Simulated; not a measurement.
# YPd2Si2, PBE: a self-consistent calculation at fixed positions

Program: an electronic-structure code (development build), plane waves with its own PAW datasets. The cell matches entry 1539347 of the Crystallography Open Database, at 1.010 times its volume per atom.

## Input

Lengths are in Å, energies in eV and positions fractional. Keys for the starting density, mixing and convergence are left out.

```yaml
crystal:
  lattice:
    - [-2.0694624, 2.0694624, 4.93761186]
    - [2.0694624, -2.0694624, 4.93761186]
    - [2.0694624, 2.0694624, -4.93761186]
  atoms:
    - { symbol: "Y", position: [0.0, 0.0, 0.0] }
    - { symbol: Pd, position: [0.75, 0.25, 0.5] }
    - { symbol: Pd, position: [0.25, 0.75, 0.5] }
    - { symbol: Si, position: [0.375, 0.375, 0.0] }
    - { symbol: Si, position: [0.625, 0.625, 0.0] }
kpoints:
  mp_grid: { grid: [5, 5, 6], shift: [0.5, 0.5, 0.0] }
magnetization:
  spin_polarized: false
scf:
  occupations: { method: fermi_dirac }
  lower_state_search: "off"
hamiltonian:
  pseudopotentials: { kind: paw }
  xc: pbe
basis:
  ecutwfc: 420
```

## Result

- Free energy: -19070.6427 eV per cell, -3814.1285 eV per atom (its zero depends on the PAW datasets)
- Energy extrapolated to zero smearing: -19070.6025 eV per cell
- Valence electrons: 55
- k-points at the start of the run: 48
- Spin: not polarised

Electrons near each atom are the smooth valence density's integral over a sphere (radii in Å: Y 1.40, Pd 1.40, Si 1.40). The spheres may overlap, only waves up to 11 Å⁻¹ are summed, and the values aren't ionic charges.

| Atom | Electrons |
|---|---|
| Y 1 | 8.81 |
| Pd 2 | 17.65 |
| Pd 3 | 17.65 |
| Si 4 | 3.75 |
| Si 5 | 3.75 |

Long-wave Fourier components of the smooth valence density, as its integral over the cell times exp(-iG·r), in electrons:

| h k l | d, Å | Re | Im |
|---|---|---|---|
| 1 1 -1 | 4.938 | -22.3 | 0.00 |
| 0 1 0 | 3.817 | 4.04 | 0.00 |
| 0 1 -1 | 3.817 | 4.04 | 0.00 |
| 1 0 0 | 3.817 | 4.04 | 0.00 |
| 1 0 -1 | 3.817 | 4.04 | 0.00 |
| 0 0 1 | 2.927 | -15.8 | 0.00 |
| 1 -1 0 | 2.927 | -15.8 | 0.00 |
| 1 2 -2 | 2.576 | 5.15 | 0.00 |
| 1 2 -1 | 2.576 | 5.14 | 0.00 |
| 2 1 -2 | 2.576 | 5.15 | 0.00 |
| 2 1 -1 | 2.576 | 5.14 | 0.00 |
| 2 0 -1 | 2.518 | 23.9 | 0.00 |
| 0 2 -1 | 2.518 | 23.9 | 0.00 |
| 1 1 0 | 2.518 | 23.9 | 0.00 |

This state isn't known to be the ground state.
